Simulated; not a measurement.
# Ni6B6Nb6, PBE: a self-consistent calculation at fixed positions

Program: an electronic-structure code (development build), plane waves with its own PAW datasets. The cell is a slab in vacuum. It was generated, and needn't be a real material.

## Input

Lengths are in Å, energies in eV and positions fractional. Keys for the starting density, mixing and convergence are left out.

```yaml
crystal:
  lattice:
    - [3.233278, 0.0, 0.0]
    - [0.004611, -3.088439, 0.0]
    - [0.0, 0.0, 30.35578]
  atoms:
    - { symbol: Ni, position: [0.439928, 0.714973, 0.062175] }
    - { symbol: Ni, position: [0.996287, 0.768023, 0.282006] }
    - { symbol: Ni, position: [0.449672, 0.761626, 0.499078] }
    - { symbol: Ni, position: [0.943, 0.210214, 0.103782] }
    - { symbol: Ni, position: [0.392579, 0.26554, 0.309635] }
    - { symbol: Ni, position: [0.959771, 0.253531, 0.531023] }
    - { symbol: B, position: [0.919697, 0.740053, 0.208589] }
    - { symbol: B, position: [0.36598, 0.858459, 0.425857] }
    - { symbol: B, position: [0.899814, 0.689858, 0.640386] }
    - { symbol: B, position: [0.940274, 0.246284, 0.175176] }
    - { symbol: B, position: [0.447091, 0.244327, 0.386443] }
    - { symbol: B, position: [0.847032, 0.237248, 0.607221] }
    - { symbol: Nb, position: [0.388808, 0.832971, 0.146377] }
    - { symbol: Nb, position: [0.842184, 0.648699, 0.359259] }
    - { symbol: Nb, position: [0.444038, 0.764484, 0.574475] }
    - { symbol: Nb, position: [0.918378, 0.272266, 0.013855] }
    - { symbol: Nb, position: [0.428269, 0.227451, 0.230944] }
    - { symbol: Nb, position: [0.897024, 0.149423, 0.448405] }
kpoints:
  mp_grid: { grid: [6, 6, 1], shift: [0.0, 0.0, 0.0] }
magnetization:
  spin_polarized: false
scf:
  occupations: { method: fermi_dirac }
  lower_state_search: "off"
hamiltonian:
  pseudopotentials: { kind: paw }
  xc: pbe
basis:
  ecutwfc: 420
```

## Result

- Free energy: -63284.6012 eV per cell, -3515.8112 eV per atom (its zero depends on the PAW datasets)
- Energy extrapolated to zero smearing: -63284.4058 eV per cell
- Valence electrons: 204
- k-points at the start of the run: 20
- Spin: not polarised

Electrons near each atom are the smooth valence density's integral over a sphere (radii in Å: Ni 1.38, B 1.15, Nb 1.40). The spheres may overlap, only waves up to 11 Å⁻¹ are summed, and the values aren't ionic charges.

| Atom | Electrons |
|---|---|
| Ni 1 | 17.86 |
| Ni 2 | 18.34 |
| Ni 3 | 18.25 |
| Ni 4 | 18.18 |
| Ni 5 | 18.39 |
| Ni 6 | 18.18 |
| B 7 | 3.29 |
| B 8 | 3.59 |
| B 9 | 2.51 |
| B 10 | 3.39 |
| B 11 | 3.37 |
| B 12 | 3.08 |
| Nb 13 | 11.87 |
| Nb 14 | 11.81 |
| Nb 15 | 11.71 |
| Nb 16 | 11.18 |
| Nb 17 | 11.81 |
| Nb 18 | 12.03 |

Long-wave Fourier components of the smooth valence density, as the integral over the cell of the density times exp(-iG·r), in electrons:

| h k l | d, Å | Re | Im |
|---|---|---|---|
| 0 0 1 | 30.356 | -31.6 | -85.7 |
| 0 0 2 | 15.178 | 32.0 | -28.9 |
| 0 0 3 | 10.119 | -8.16 | 0.03 |
| 0 0 4 | 7.589 | 20.4 | -56.0 |
| 0 0 5 | 6.071 | -41.6 | -2.23 |
| 0 0 6 | 5.059 | 3.58 | 5.33 |
| 0 0 7 | 4.337 | 1.26 | 2.03 |
| 0 0 8 | 3.795 | -0.92 | -10.8 |
| 0 0 9 | 3.373 | -4.28 | 13.9 |
| 1 0 0 | 3.233 | 2.70 | -4.14 |
| 1 0 1 | 3.215 | -6.57 | -3.37 |
| 1 0 -1 | 3.215 | 9.31 | -0.85 |
| 1 0 2 | 3.162 | -3.24 | 11.3 |
| 1 0 -2 | 3.162 | 1.95 | 7.82 |

This state isn't known to be the ground state. Spin polarisation was switched off, and a magnetic state may lie much lower.
